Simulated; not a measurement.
# Ag4Cd4, a composed functional: a self-consistent calculation at fixed positions

Program: an electronic-structure code (development build), plane waves with its own PAW datasets. The cell is a known structure type with other elements put in, at an estimated volume, with no exact symmetry. It was generated, and needn't be a real material.

## Input

Lengths are in Å, energies in eV and positions fractional. Keys for the starting density, mixing and convergence are left out.

```yaml
crystal:
  lattice:
    - [3.16691457, 0.05876342, -3.31479018]
    - [0.07610942, 6.62890273, -0.04141643]
    - [3.35889818, 0.017347, 3.50677378]
  atoms:
    - { symbol: Ag, position: [0.000814, 0.007347, 0.002444] }
    - { symbol: Ag, position: [0.993825, 0.496956, 0.017291] }
    - { symbol: Ag, position: [0.490195, 0.003891, 0.507115] }
    - { symbol: Ag, position: [0.496378, 0.482163, 0.510021] }
    - { symbol: Cd, position: [0.000474, 0.258734, 0.50101] }
    - { symbol: Cd, position: [0.996463, 0.750519, 0.51772] }
    - { symbol: Cd, position: [0.485812, 0.247993, 0.993049] }
    - { symbol: Cd, position: [0.486072, 0.763995, 0.988308] }
kpoints:
  mp_grid: { grid: [4, 3, 4], shift: [0.0, 0.0, 0.0] }
magnetization:
  spin_polarized: false
scf:
  occupations: { method: tetrahedron }
  lower_state_search: "off"
hamiltonian:
  pseudopotentials: { kind: paw }
  xc: { exchange: { rpw86: 0.71, pbe: 0.29 }, correlation: pbe }
basis:
  ecutwfc: 420
```

## Result

- Free energy: -63644.3659 eV per cell, -7955.5457 eV per atom (its zero depends on the PAW datasets)
- Valence electrons: 156
- k-points at the start of the run: 26
- Spin: not polarised

Electrons near each atom are the smooth valence density's integral over a sphere (radii in Å: Ag 1.40, Cd 1.40). The spheres may overlap, only waves up to 11 Å⁻¹ are summed, and the values aren't ionic charges.

| Atom | Electrons |
|---|---|
| Ag 1 | 18.13 |
| Ag 2 | 18.10 |
| Ag 3 | 18.12 |
| Ag 4 | 18.12 |
| Cd 5 | 18.85 |
| Cd 6 | 18.78 |
| Cd 7 | 18.84 |
| Cd 8 | 18.80 |

Long-wave Fourier components of the smooth valence density, as its integral over the cell times exp(-iG·r), in electrons:

| h k l | d, Å | Re | Im |
|---|---|---|---|
| 0 1 0 | 6.627 | 0.97 | -3.53 |
| 0 0 1 | 4.851 | -0.01 | 3.70 |
| 1 0 0 | 4.579 | 0.15 | -3.41 |
| 0 1 1 | 3.930 | 0.32 | 2.26 |
| 0 1 -1 | 3.899 | 4.35 | -0.19 |
| 1 1 0 | 3.813 | -2.87 | -0.23 |
| 1 -1 0 | 3.723 | -1.91 | -2.43 |
| 1 0 -1 | 3.406 | -3.38 | 1.94 |
| 0 2 0 | 3.314 | -3.37 | 5.44 |
| 1 0 1 | 3.258 | -2.94 | -4.29 |
| 1 1 -1 | 3.046 | 1.05 | -3.94 |
| 1 -1 -1 | 3.013 | -2.01 | 0.91 |
| 1 1 1 | 2.952 | -1.31 | -1.26 |
| 1 -1 1 | 2.897 | 0.24 | 3.45 |

This state isn't known to be the ground state.
